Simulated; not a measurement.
# Th, LDA: a self-consistent calculation at fixed positions

Program: an electronic-structure code (development build), plane waves with its own PAW datasets. The cell is a known structure type with other elements put in, then strained and with its atoms displaced. It was generated, and needn't be a real material.

## Input

Lengths are in Å, energies in eV and positions fractional. Keys for the starting density, mixing and convergence are left out.

```yaml
crystal:
  lattice:
    - [0.048771, 2.582743, 2.567686]
    - [2.656895, 0.004988, 2.61147]
    - [2.574331, 2.543963, 0.087552]
  atoms:
    - { symbol: Th, position: [0.061609, 0.979098, 0.02842] }
kpoints:
  mp_grid: { grid: [6, 6, 6], shift: [0.0, 0.0, 0.5] }
magnetization:
  spin_polarized: false
scf:
  occupations: { method: fermi_dirac }
  lower_state_search: "off"
hamiltonian:
  pseudopotentials: { kind: paw }
  xc: lda
basis:
  ecutwfc: 420
```

## Result

- Free energy: -12872.2744 eV per cell, -12872.2744 eV per atom (its zero depends on the PAW datasets)
- Energy extrapolated to zero smearing: -12872.2483 eV per cell
- Valence electrons: 12
- k-points at the start of the run: 108
- Spin: not polarised

Electrons near each atom are the smooth valence density's integral over a sphere (radii in Å: Th 1.40). The spheres may overlap, only waves up to 11 Å⁻¹ are summed, and the values aren't ionic charges.

| Atom | Electrons |
|---|---|
| Th 1 | 8.61 |

Long-wave Fourier components of the smooth valence density, as its integral over the cell times exp(-iG·r), in electrons:

| h k l | d, Å | Re | Im |
|---|---|---|---|
| 1 1 1 | 3.017 | 3.44 | -1.60 |
| 0 1 0 | 3.008 | 3.74 | 0.49 |
| 1 0 0 | 2.941 | 3.32 | -1.35 |
| 0 0 1 | 2.882 | 3.38 | -0.61 |
| 0 1 1 | 2.588 | 2.64 | -0.12 |
| 1 0 1 | 2.560 | 2.17 | -1.38 |
| 1 1 0 | 2.543 | 2.44 | -0.64 |
| 1 2 1 | 1.862 | 0.69 | -0.21 |
| 1 -1 0 | 1.833 | 0.56 | -0.32 |
| 2 1 1 | 1.820 | 0.41 | -0.45 |
| 1 1 2 | 1.808 | 0.47 | -0.33 |
| 0 1 -1 | 1.789 | 0.50 | 0.16 |
| 1 0 -1 | 1.769 | 0.46 | -0.10 |
| 0 2 1 | 1.583 | -0.03 | 0.00 |

This state isn't known to be the ground state.
